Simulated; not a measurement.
# CrP, ωPBEh: a self-consistent calculation at fixed positions

Program: an electronic-structure code (development build), plane waves with its own PAW datasets. The cell is a known structure type with other elements put in, at an estimated volume. It was generated, and needn't be a real material.

## Input

Lengths are in Å, energies in eV and positions fractional. Keys for the starting density, mixing and convergence are left out.

```yaml
crystal:
  lattice:
    - [0.0, 2.621714, 2.621714]
    - [2.621714, 0.0, 2.621714]
    - [2.621714, 2.621714, 0.0]
  atoms:
    - { symbol: Cr, position: [0.0, 0.0, 0.0] }
    - { symbol: P, position: [0.25, 0.25, 0.25] }
kpoints:
  mp_grid: { grid: [4, 4, 4], shift: [0, 0, 0] }
magnetization:
  spin_polarized: false
scf:
  occupations: { method: gaussian, width: 0.0251 }
hamiltonian:
  pseudopotentials: { kind: paw }
  xc: wpbeh
basis:
  ecutwfc: 420
```

## Result

The hybrid ran on the mesh above. Its free energy and density were then corrected to a 6×6×6 mesh, by adding the change that a PBE run showed between the two meshes.

- Free energy: -4132.1196 eV per cell, -2066.0598 eV per atom (its zero depends on the PAW datasets)
- Valence electrons: 19
- k-points at the start of the run: 8
- Spin: not polarised

Electrons near each atom are the smooth valence density's integral over a sphere (radii in Å: Cr 1.40, P 1.39). The spheres may overlap, only waves up to 11 Å⁻¹ are summed, and the values aren't ionic charges.

| Atom | Electrons |
|---|---|
| Cr 1 | 13.63 |
| P 2 | 4.95 |

Long-wave Fourier components of the smooth valence density, as the integral over the cell of the density times exp(-iG·r), in electrons:

| h k l | d, Å | Re | Im |
|---|---|---|---|
| 0 0 1 | 3.027 | 9.38 | -1.84 |
| 0 1 0 | 3.027 | 9.38 | -1.84 |
| 1 0 0 | 3.027 | 9.38 | -1.84 |
| 1 1 1 | 3.027 | 9.38 | 1.84 |
| 0 1 1 | 2.622 | 7.22 | 0.00 |
| 1 0 1 | 2.622 | 7.22 | 0.00 |
| 1 1 0 | 2.622 | 7.22 | 0.00 |
| 0 1 -1 | 1.854 | 6.17 | 0.00 |
| 1 0 -1 | 1.854 | 6.17 | 0.00 |
| 1 1 2 | 1.854 | 6.17 | 0.00 |
| 1 2 1 | 1.854 | 6.17 | 0.00 |
| 1 -1 0 | 1.854 | 6.17 | 0.00 |
| 2 1 1 | 1.854 | 6.17 | 0.00 |
| 0 1 2 | 1.581 | 4.83 | -0.21 |

A later search on this cell and these settings reached a state 154 meV per atom lower, so the state above isn't the ground state. Spin polarisation was switched off, and a magnetic state may lie much lower.
